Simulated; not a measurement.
# TlRu3Dy, PBE: a self-consistent calculation at fixed positions

Program: an electronic-structure code (development build), plane waves with its own PAW datasets. The cell is a known structure type with other elements put in, at an estimated volume. It was generated, and needn't be a real material.

## Input

Lengths are in Å, energies in eV and positions fractional. Keys for the starting density, mixing and convergence are left out.

```yaml
crystal:
  lattice:
    - [4.652572, 0.0, 0.0]
    - [0.0, 4.652572, 0.0]
    - [0.0, 0.0, 4.652572]
  atoms:
    - { symbol: Tl, position: [0.5, 0.5, 0.5] }
    - { symbol: Ru, position: [0.0, 0.5, 0.5] }
    - { symbol: Ru, position: [0.5, 0.0, 0.5] }
    - { symbol: Ru, position: [0.5, 0.5, 0.0] }
    - { symbol: Dy, position: [0.0, 0.0, 0.0] }
kpoints:
  mp_grid: { grid: [4, 4, 4], shift: [0.5, 0.5, 0.5] }
magnetization:
  spin_polarized: false
scf:
  occupations: { method: fermi_dirac }
  lower_state_search: "off"
hamiltonian:
  pseudopotentials: { kind: paw }
  xc: pbe
basis:
  ecutwfc: 420
```

## Result

- Free energy: -39672.6243 eV per cell, -7934.5249 eV per atom (its zero depends on the PAW datasets)
- Energy extrapolated to zero smearing: -39672.1236 eV per cell
- Valence electrons: 81
- k-points at the start of the run: 4
- Spin: not polarised

Electrons near each atom are the smooth valence density's integral over a sphere (radii in Å: Tl 1.40, Ru 1.40, Dy 1.40). The spheres may overlap, only waves up to 11 Å⁻¹ are summed, and the values aren't ionic charges.

| Atom | Electrons |
|---|---|
| Tl 1 | 12.69 |
| Ru 2 | 15.26 |
| Ru 3 | 15.26 |
| Ru 4 | 15.26 |
| Dy 5 | 17.76 |

Long-wave Fourier components of the smooth valence density, as its integral over the cell times exp(-iG·r), in electrons:

| h k l | d, Å | Re | Im |
|---|---|---|---|
| 0 0 1 | 4.653 | -6.53 | 0.00 |
| 0 1 0 | 4.653 | -6.53 | 0.00 |
| 1 0 0 | 4.653 | -6.53 | 0.00 |
| 0 1 1 | 3.290 | 10.5 | 0.00 |
| 0 1 -1 | 3.290 | 10.5 | 0.00 |
| 1 0 1 | 3.290 | 10.5 | 0.00 |
| 1 0 -1 | 3.290 | 10.5 | 0.00 |
| 1 1 0 | 3.290 | 10.5 | 0.00 |
| 1 -1 0 | 3.290 | 10.5 | 0.00 |
| 1 1 1 | 2.686 | 31.5 | 0.00 |
| 1 1 -1 | 2.686 | 31.5 | 0.00 |
| 1 -1 1 | 2.686 | 31.5 | 0.00 |
| 1 -1 -1 | 2.686 | 31.5 | 0.00 |
| 0 0 2 | 2.326 | 36.9 | 0.00 |

This state isn't known to be the ground state.
